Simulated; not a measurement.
# NbN, r2SCAN: a self-consistent calculation at fixed positions

Program: an electronic-structure code (development build), plane waves with its own PAW datasets. The cell matches entry 1538667 of the Crystallography Open Database, at 1.037 times its volume per atom.

## Input

Lengths are in Å, energies in eV and positions fractional. Keys for the starting density, mixing and convergence are left out.

```yaml
crystal:
  lattice:
    - [0.0, 2.22108665, 2.22108665]
    - [2.22108665, 0.0, 2.22108665]
    - [2.22108665, 2.22108665, 0.0]
  atoms:
    - { symbol: Nb, position: [0.5, 0.5, 0.5] }
    - { symbol: "N", position: [0.0, 0.0, 0.0] }
kpoints:
  mp_grid: { grid: [7, 7, 7], shift: [0.0, 0.0, 0.0] }
magnetization:
  spin_polarized: false
scf:
  occupations: { method: fermi_dirac }
  lower_state_search: "off"
hamiltonian:
  pseudopotentials: { kind: paw }
  xc: r2scan
basis:
  ecutwfc: 500
```

## Result

- Free energy: -4950.6756 eV per cell, -2475.3378 eV per atom (its zero depends on the PAW datasets)
- Energy extrapolated to zero smearing: -4950.6603 eV per cell
- Valence electrons: 18
- k-points at the start of the run: 20
- Spin: not polarised

Electrons near each atom are the smooth valence density's integral over a sphere (radii in Å: Nb 1.40, N 1.02). The spheres may overlap, only waves up to 11 Å⁻¹ are summed, and the values aren't ionic charges.

| Atom | Electrons |
|---|---|
| Nb 1 | 11.63 |
| N 2 | 5.08 |

Long-wave Fourier components of the smooth valence density, as its integral over the cell times exp(-iG·r), in electrons:

| h k l | d, Å | Re | Im |
|---|---|---|---|
| 0 0 1 | 2.565 | -2.60 | 0.00 |
| 0 1 0 | 2.565 | -2.60 | 0.00 |
| 1 0 0 | 2.565 | -2.60 | 0.00 |
| 1 1 1 | 2.565 | -2.60 | 0.00 |
| 0 1 1 | 2.221 | 6.95 | 0.00 |
| 1 0 1 | 2.221 | 6.95 | 0.00 |
| 1 1 0 | 2.221 | 6.95 | 0.00 |
| 0 1 -1 | 1.571 | 3.25 | 0.00 |
| 1 0 -1 | 1.571 | 3.25 | 0.00 |
| 1 1 2 | 1.571 | 3.25 | 0.00 |
| 1 2 1 | 1.571 | 3.25 | 0.00 |
| 1 -1 0 | 1.571 | 3.25 | 0.00 |
| 2 1 1 | 1.571 | 3.25 | 0.00 |
| 0 1 2 | 1.339 | -0.46 | 0.00 |

This state isn't known to be the ground state.
